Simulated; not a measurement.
# N2S8C2, PBE: a self-consistent calculation at fixed positions

Program: an electronic-structure code (development build), plane waves with its own PAW datasets. The cell is disordered. It was generated, and needn't be a real material.

## Input

Lengths are in Å, energies in eV and positions fractional. Keys for the starting density, mixing and convergence are left out.

```yaml
crystal:
  lattice:
    - [6.659477, 0.504088, -0.988519]
    - [-0.031382, 6.512158, 0.699865]
    - [0.868882, 0.033037, 5.37968]
  atoms:
    - { symbol: "N", position: [0.653778, 0.262215, 0.839696] }
    - { symbol: S, position: [0.01174, 0.703683, 0.55165] }
    - { symbol: S, position: [0.986648, 0.261466, 0.582872] }
    - { symbol: S, position: [0.858429, 0.557266, 0.033579] }
    - { symbol: S, position: [0.239167, 0.333338, 0.013451] }
    - { symbol: S, position: [0.475436, 0.621421, 0.663064] }
    - { symbol: S, position: [0.831474, 0.978076, 0.152682] }
    - { symbol: "N", position: [0.432944, 0.99237, 0.916515] }
    - { symbol: C, position: [0.693809, 0.951846, 0.619699] }
    - { symbol: C, position: [0.420333, 0.657458, 0.14274] }
    - { symbol: S, position: [0.30503, 0.999839, 0.405182] }
    - { symbol: S, position: [0.597899, 0.307624, 0.349708] }
kpoints:
  mp_grid: { grid: [3, 3, 4], shift: [0.5, 0.0, 0.0] }
magnetization:
  spin_polarized: true
scf:
  occupations: { method: fermi_dirac }
hamiltonian:
  pseudopotentials: { kind: paw }
  xc: pbe
total_charge: 1
basis:
  ecutwfc: 420
```

## Result

- Free energy: -8459.2980 eV per cell, -704.9415 eV per atom (its zero depends on the PAW datasets)
- Energy extrapolated to zero smearing: -8459.1209 eV per cell
- Valence electrons: 65
- k-points at the start of the run: 19
- Spin: collinear
- Total spin moment of the cell: about 1.1 μB

Electrons near each atom are the smooth valence density's integral over a sphere (radii in Å: N 1.02, S 1.32, C 1.06). The spheres may overlap, only waves up to 11 Å⁻¹ are summed, and the values aren't ionic charges. The spin moments are the program's own, from other spheres that don't overlap.

| Atom | Electrons | Spin moment, μB |
|---|---|---|
| N 1 | 4.09 | -0.53 |
| S 2 | 4.71 | 0.06 |
| S 3 | 4.69 | 0.11 |
| S 4 | 4.69 | 0.02 |
| S 5 | 4.69 | -0.04 |
| S 6 | 4.72 | 0.03 |
| S 7 | 4.70 | 0.12 |
| N 8 | 4.07 | 1.27 |
| C 9 | 2.85 | -0.03 |
| C 10 | 2.84 | -0.03 |
| S 11 | 4.70 | -0.05 |
| S 12 | 4.72 | 0.03 |

Long-wave Fourier components of the smooth valence density, as its integral over the cell times exp(-iG·r), in electrons:

| h k l | d, Å | Re | Im |
|---|---|---|---|
| 1 0 0 | 6.741 | -5.77 | 4.19 |
| 0 1 0 | 6.500 | 1.25 | -3.60 |
| 0 0 1 | 5.416 | 0.32 | 1.87 |
| 1 1 0 | 4.808 | -0.51 | 0.71 |
| 1 -1 0 | 4.561 | -4.32 | -0.77 |
| 0 1 1 | 4.407 | -2.11 | -3.64 |
| 1 0 1 | 4.237 | -5.13 | -0.87 |
| 1 0 -1 | 4.207 | -1.96 | 1.92 |
| 0 1 -1 | 3.952 | -2.94 | -1.03 |
| 1 1 1 | 3.761 | -3.89 | -0.18 |
| 1 -1 -1 | 3.620 | 2.96 | 4.30 |
| 1 1 -1 | 3.450 | -5.66 | 2.24 |
| 2 0 0 | 3.371 | 2.82 | 4.81 |
| 1 -1 1 | 3.370 | -1.92 | -2.90 |

This state isn't known to be the ground state.
